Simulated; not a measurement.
# Cd2B8Ir6, r2SCAN: a self-consistent calculation at fixed positions

Program: an electronic-structure code (development build), plane waves with its own PAW datasets. The cell is a known structure type with other elements put in, at an estimated volume. It was generated, and needn't be a real material.

## Input

Lengths are in Å, energies in eV and positions fractional. Keys for the starting density, mixing and convergence are left out.

```yaml
crystal:
  lattice:
    - [3.041887, 0.0, 0.0]
    - [1.520943, -6.192278, 0.0]
    - [0.0, 0.0, -10.190446]
  atoms:
    - { symbol: Cd, position: [0.5, 0.0, 0.0] }
    - { symbol: Cd, position: [0.5, 0.0, 0.5] }
    - { symbol: B, position: [0.156, 0.688, 0.891] }
    - { symbol: B, position: [0.844, 0.312, 0.391] }
    - { symbol: B, position: [0.844, 0.312, 0.109] }
    - { symbol: B, position: [0.156, 0.688, 0.609] }
    - { symbol: B, position: [0.377, 0.246, 0.75] }
    - { symbol: B, position: [0.623, 0.754, 0.25] }
    - { symbol: Ir, position: [0.0149, 0.9702, 0.75] }
    - { symbol: Ir, position: [0.9851, 0.0298, 0.25] }
    - { symbol: B, position: [0.655, 0.69, 0.75] }
    - { symbol: B, position: [0.345, 0.31, 0.25] }
    - { symbol: Ir, position: [0.2002, 0.5996, 0.3927] }
    - { symbol: Ir, position: [0.7998, 0.4004, 0.8927] }
    - { symbol: Ir, position: [0.7998, 0.4004, 0.6073] }
    - { symbol: Ir, position: [0.2002, 0.5996, 0.1073] }
kpoints:
  mp_grid: { grid: [6, 3, 2], shift: [0.0, 0.0, 0.0] }
magnetization:
  spin_polarized: false
scf:
  occupations: { method: fermi_dirac, width: 0.0631 }
  lower_state_search: "off"
hamiltonian:
  pseudopotentials: { kind: paw }
  xc: r2scan
basis:
  ecutwfc: 500
```

## Result

- Free energy: -89480.5557 eV per cell, -5592.5347 eV per atom (its zero depends on the PAW datasets)
- Energy extrapolated to zero smearing: -89480.5010 eV per cell
- Valence electrons: 166
- k-points at the start of the run: 20
- Spin: not polarised

Electrons near each atom are the smooth valence density's integral over a sphere (radii in Å: Cd 1.40, B 1.15, Ir 1.40). The spheres may overlap, only waves up to 11 Å⁻¹ are summed, and the values aren't ionic charges.

| Atom | Electrons |
|---|---|
| Cd 1 | 18.73 |
| Cd 2 | 18.73 |
| B 3 | 2.80 |
| B 4 | 2.80 |
| B 5 | 2.80 |
| B 6 | 2.80 |
| B 7 | 2.85 |
| B 8 | 2.85 |
| Ir 9 | 16.23 |
| Ir 10 | 16.23 |
| B 11 | 2.88 |
| B 12 | 2.88 |
| Ir 13 | 16.12 |
| Ir 14 | 16.12 |
| Ir 15 | 16.12 |
| Ir 16 | 16.12 |

Long-wave Fourier components of the smooth valence density, as its integral over the cell times exp(-iG·r), in electrons:

| h k l | d, Å | Re | Im |
|---|---|---|---|
| 0 1 0 | 6.192 | 11.5 | 0.00 |
| 0 1 1 | 5.292 | 10.4 | 0.00 |
| 0 1 -1 | 5.292 | -10.4 | 0.00 |
| 0 0 2 | 5.095 | 11.5 | 0.00 |
| 0 1 2 | 3.934 | -1.08 | 0.00 |
| 0 1 -2 | 3.934 | -1.08 | 0.00 |
| 0 2 0 | 3.096 | 50.8 | 0.00 |
| 0 1 3 | 2.978 | 20.1 | 0.00 |
| 0 1 -3 | 2.978 | -20.1 | 0.00 |
| 0 2 1 | 2.962 | -26.4 | 0.00 |
| 0 2 -1 | 2.962 | 26.4 | 0.00 |
| 1 0 0 | 2.954 | 4.55 | 0.00 |
| 1 1 0 | 2.954 | 4.54 | 0.00 |
| 1 0 1 | 2.837 | -18.3 | 0.00 |

This state isn't known to be the ground state.
